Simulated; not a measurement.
# Se16Li8Al8, PBE: a self-consistent calculation at fixed positions

Program: an electronic-structure code (development build), plane waves with its own PAW datasets. The cell is a crystal's, with a point defect. It was generated, and needn't be a real material.

## Input

Lengths are in Å, energies in eV and positions fractional. Keys for the starting density, mixing and convergence are left out.

```yaml
crystal:
  lattice:
    - [6.7301, 0.148294, 0.009836]
    - [0.189062, 8.291261, 6.639311]
    - [-0.170253, -8.220656, 6.54985]
  atoms:
    - { symbol: Se, position: [0.038365, 0.387815, 0.24002] }
    - { symbol: Se, position: [0.081523, 0.867885, 0.754374] }
    - { symbol: Se, position: [0.95065, 0.981457, 0.136328] }
    - { symbol: Se, position: [0.948521, 0.503094, 0.604851] }
    - { symbol: Se, position: [0.437441, 0.862834, 0.247314] }
    - { symbol: Se, position: [0.452133, 0.372816, 0.756619] }
    - { symbol: Se, position: [0.554741, 0.508633, 0.122905] }
    - { symbol: Se, position: [0.593437, 0.009873, 0.61791] }
    - { symbol: Se, position: [0.404774, 0.626215, 0.450342] }
    - { symbol: Se, position: [0.405089, 0.162241, 0.011551] }
    - { symbol: Se, position: [0.565094, 0.24014, 0.38292] }
    - { symbol: Se, position: [0.629115, 0.729916, 0.870747] }
    - { symbol: Li, position: [0.0715, 0.101009, 0.461899] }
    - { symbol: Se, position: [0.118909, 0.599388, 0.967178] }
    - { symbol: Se, position: [0.952845, 0.737975, 0.344836] }
    - { symbol: Se, position: [0.906324, 0.212804, 0.880912] }
    - { symbol: Al, position: [0.08306, 0.564529, 0.422808] }
    - { symbol: Al, position: [0.087956, 0.067152, 0.9225] }
    - { symbol: Al, position: [0.950625, 0.171389, 0.290777] }
    - { symbol: Al, position: [0.934331, 0.685968, 0.817186] }
    - { symbol: Al, position: [0.408879, 0.060618, 0.441511] }
    - { symbol: Al, position: [0.440478, 0.561051, 0.933959] }
    - { symbol: Al, position: [0.608163, 0.680489, 0.347552] }
    - { symbol: Al, position: [0.61183, 0.186332, 0.810064] }
    - { symbol: Se, position: [0.074015, 0.815031, 0.1873] }
    - { symbol: Li, position: [0.084212, 0.317731, 0.669618] }
    - { symbol: Li, position: [0.929976, 0.457668, 0.04074] }
    - { symbol: Li, position: [0.939073, 0.932379, 0.570334] }
    - { symbol: Li, position: [0.461924, 0.31875, 0.206288] }
    - { symbol: Li, position: [0.422963, 0.812303, 0.690582] }
    - { symbol: Li, position: [0.569446, 0.964459, 0.065794] }
    - { symbol: Li, position: [0.552384, 0.452471, 0.565925] }
kpoints:
  mp_grid: { grid: [3, 2, 2], shift: [0.0, 0.0, 0.0] }
magnetization:
  spin_polarized: false
scf:
  occupations: { method: cold, width: 0.1828 }
  lower_state_search: "off"
hamiltonian:
  pseudopotentials: { kind: paw }
  xc: pbe
basis:
  ecutwfc: 420
```

## Result

- Free energy: -93458.0363 eV per cell, -2920.5636 eV per atom (its zero depends on the PAW datasets)
- Energy extrapolated to zero smearing: -93458.0111 eV per cell
- Valence electrons: 304
- k-points at the start of the run: 8
- Spin: not polarised

Electrons near each atom are the smooth valence density's integral over a sphere (radii in Å: Se 1.40, Li 1.40, Al 1.40). The spheres may overlap, only waves up to 11 Å⁻¹ are summed, and the values aren't ionic charges.

| Atom | Electrons |
|---|---|
| Se 1 | 15.10 |
| Se 2 | 15.20 |
| Se 3 | 15.45 |
| Se 4 | 15.13 |
| Se 5 | 15.06 |
| Se 6 | 15.19 |
| Se 7 | 15.18 |
| Se 8 | 15.19 |
| Se 9 | 15.49 |
| Se 10 | 15.09 |
| Se 11 | 15.07 |
| Se 12 | 15.26 |
| Li 13 | 2.93 |
| Se 14 | 15.34 |
| Se 15 | 15.41 |
| Se 16 | 15.48 |
| Al 17 | 2.44 |
| Al 18 | 2.47 |
| Al 19 | 2.10 |
| Al 20 | 2.46 |
| Al 21 | 2.15 |
| Al 22 | 2.48 |
| Al 23 | 2.68 |
| Al 24 | 2.46 |
| Se 25 | 15.55 |
| Li 26 | 2.60 |
| Li 27 | 2.87 |
| Li 28 | 2.76 |
| Li 29 | 3.00 |
| Li 30 | 2.67 |
| Li 31 | 2.65 |
| Li 32 | 2.72 |

Long-wave Fourier components of the smooth valence density, as the integral over the cell of the density times exp(-iG·r), in electrons:

| h k l | d, Å | Re | Im |
|---|---|---|---|
| 0 1 0 | 10.356 | -9.01 | 21.2 |
| 0 0 1 | 10.249 | 19.0 | -18.6 |
| 0 1 -1 | 8.250 | -9.04 | -2.76 |
| 1 0 0 | 6.725 | 3.54 | -2.79 |
| 0 1 1 | 6.594 | 20.8 | -6.99 |
| 1 1 0 | 5.718 | 13.6 | 30.5 |
| 1 0 -1 | 5.689 | 24.5 | 0.33 |
| 1 -1 0 | 5.566 | -8.91 | -17.4 |
| 1 0 1 | 5.559 | 3.02 | -14.5 |
| 1 1 -1 | 5.328 | 8.98 | 0.99 |
| 0 2 0 | 5.178 | -7.25 | 10.3 |
| 0 0 2 | 5.124 | -23.8 | 0.69 |
| 1 -1 1 | 5.104 | 13.8 | 2.07 |
| 0 2 -1 | 5.096 | -17.8 | -14.1 |

This state isn't known to be the ground state.
